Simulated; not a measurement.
# TeO2Dy2, PBE: a self-consistent calculation at fixed positions

Program: an electronic-structure code (development build), plane waves with its own PAW datasets. The cell is strained, with displaced atoms. It was generated, and needn't be a real material.

## Input

Lengths are in Å, energies in eV and positions fractional. Keys for the starting density, mixing and convergence are left out.

```yaml
crystal:
  lattice:
    - [-0.088084, 3.825855, -0.013957]
    - [4.021459, -0.088084, 0.029132]
    - [1.92064, 1.890947, -6.192995]
  atoms:
    - { symbol: Te, position: [0.996464, 0.021811, 0.992587] }
    - { symbol: O, position: [0.249878, 0.734488, 0.485251] }
    - { symbol: O, position: [0.752556, 0.235107, 0.496322] }
    - { symbol: Dy, position: [0.308781, 0.314978, 0.321529] }
    - { symbol: Dy, position: [0.696434, 0.662092, 0.677924] }
kpoints:
  mp_grid: { grid: [5, 5, 3], shift: [0.0, 0.5, 0.5] }
magnetization:
  spin_polarized: false
scf:
  occupations: { method: fermi_dirac }
  lower_state_search: "off"
hamiltonian:
  pseudopotentials: { kind: paw }
  xc: pbe
basis:
  ecutwfc: 420
```

## Result

- Free energy: -29326.4834 eV per cell, -5865.2967 eV per atom (its zero depends on the PAW datasets)
- Energy extrapolated to zero smearing: -29325.7832 eV per cell
- Valence electrons: 68
- k-points at the start of the run: 38
- Spin: not polarised

Electrons near each atom are the smooth valence density's integral over a sphere (radii in Å: Te 1.40, O 0.95, Dy 1.40). The spheres may overlap, only waves up to 11 Å⁻¹ are summed, and the values aren't ionic charges.

| Atom | Electrons |
|---|---|
| Te 1 | 14.15 |
| O 2 | 5.72 |
| O 3 | 5.72 |
| Dy 4 | 18.08 |
| Dy 5 | 18.01 |

Long-wave Fourier components of the smooth valence density, as its integral over the cell times exp(-iG·r), in electrons:

| h k l | d, Å | Re | Im |
|---|---|---|---|
| 0 0 1 | 6.200 | -12.7 | -0.04 |
| 0 1 0 | 3.839 | -2.28 | -2.55 |
| 0 1 1 | 3.806 | -5.77 | -2.27 |
| 1 0 1 | 3.660 | -9.28 | 1.03 |
| 1 0 0 | 3.646 | 1.23 | 0.41 |
| 0 0 2 | 3.100 | 2.71 | 1.93 |
| 0 1 -1 | 2.902 | 33.3 | 0.06 |
| 0 1 2 | 2.861 | 32.3 | 1.28 |
| 1 -1 0 | 2.834 | 24.1 | 0.18 |
| 1 0 2 | 2.816 | 32.5 | 0.80 |
| 1 0 -1 | 2.797 | 33.0 | -0.66 |
| 1 1 1 | 2.710 | 22.6 | -0.52 |
| 1 -1 1 | 2.592 | 8.93 | 1.91 |
| 1 -1 -1 | 2.563 | 3.78 | 0.70 |

This state isn't known to be the ground state.
